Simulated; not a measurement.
# PdHgCl6Cs2, r2SCAN: a self-consistent calculation at fixed positions

Program: an electronic-structure code (development build), plane waves with its own PAW datasets. The cell is a slab in vacuum. It was generated, and needn't be a real material.

## Input

Lengths are in Å, energies in eV and positions fractional. Keys for the starting density, mixing and convergence are left out.

```yaml
crystal:
  lattice:
    - [7.308468, 0.0, 0.0]
    - [3.6471, 6.484992, 0.0]
    - [0.0, 0.0, 21.76026483]
  atoms:
    - { symbol: Pd, position: [0.047226, 0.031892, 0.39062025], spin: 1.0 }
    - { symbol: Hg, position: [0.686825, 0.727398, 0.53512569], spin: 0.0 }
    - { symbol: Cl, position: [0.823111, 0.437087, 0.46946701], spin: 0.0 }
    - { symbol: Cl, position: [0.549307, 0.023135, 0.59017532], spin: 0.0 }
    - { symbol: Cs, position: [0.356533, 0.405829, 0.45743433], spin: 0.0 }
    - { symbol: Cs, position: [0.021374, 0.071441, 0.59970832], spin: 0.0 }
    - { symbol: Cl, position: [0.323944, 0.877192, 0.45889427], spin: 0.0 }
    - { symbol: Cl, position: [0.510767, 0.537967, 0.60463817], spin: 0.0 }
    - { symbol: Cl, position: [0.055911, 0.559137, 0.60937975], spin: 0.0 }
    - { symbol: Cl, position: [0.894488, 0.890876, 0.45244419], spin: 0.0 }
kpoints:
  mp_grid: { grid: [3, 3, 1], shift: [0.5, 0.5, 0.0] }
magnetization:
  spin_polarized: true
scf:
  occupations: { method: fermi_dirac }
hamiltonian:
  pseudopotentials: { kind: paw }
  xc: r2scan
efield:
  axis: 3
  dipole_correction: true
basis:
  ecutwfc: 500
```

## Result

- Free energy: -38696.5317 eV per cell, -3869.6532 eV per atom (its zero depends on the PAW datasets)
- Energy extrapolated to zero smearing: -38696.4763 eV per cell
- Valence electrons: 98
- k-points at the start of the run: 5
- Spin: collinear
- Total spin moment of the cell: about 0.0 μB

Electrons near each atom are the smooth valence density's integral over a sphere (radii in Å: Pd 1.40, Hg 1.40, Cl 1.28, Cs 1.40). The spheres may overlap, only waves up to 11 Å⁻¹ are summed, and the values aren't ionic charges. The spin moments are the program's own, from other spheres that don't overlap.

| Atom | Electrons | Spin moment, μB |
|---|---|---|
| Pd 1 | 17.12 | 0.40 |
| Hg 2 | 18.60 | -0.03 |
| Cl 3 | 6.23 | -0.01 |
| Cl 4 | 6.26 | -0.02 |
| Cs 5 | 6.67 | 0.00 |
| Cs 6 | 6.67 | 0.00 |
| Cl 7 | 6.24 | 0.06 |
| Cl 8 | 6.10 | -0.22 |
| Cl 9 | 6.08 | -0.26 |
| Cl 10 | 6.23 | 0.06 |

Long-wave Fourier components of the smooth valence density, as its integral over the cell times exp(-iG·r), in electrons:

| h k l | d, Å | Re | Im |
|---|---|---|---|
| 0 0 1 | 21.760 | -85.4 | 3.19 |
| 0 0 2 | 10.880 | 53.6 | -4.39 |
| 0 0 3 | 7.253 | -16.9 | 3.06 |
| 0 1 0 | 6.485 | 11.5 | 16.4 |
| 1 0 0 | 6.370 | 9.63 | 9.36 |
| 1 1 0 | 6.364 | 3.67 | -14.7 |
| 0 1 1 | 6.215 | -13.4 | -27.2 |
| 0 1 -1 | 6.215 | -3.31 | -5.18 |
| 1 0 1 | 6.114 | -12.4 | -21.0 |
| 1 0 -1 | 6.114 | 0.58 | 0.32 |
| 1 1 1 | 6.108 | -3.07 | 1.04 |
| 1 1 -1 | 6.108 | 2.44 | 25.3 |
| 0 1 2 | 5.571 | 9.23 | 31.9 |
| 0 1 -2 | 5.571 | -8.23 | -0.76 |

This state isn't known to be the ground state.
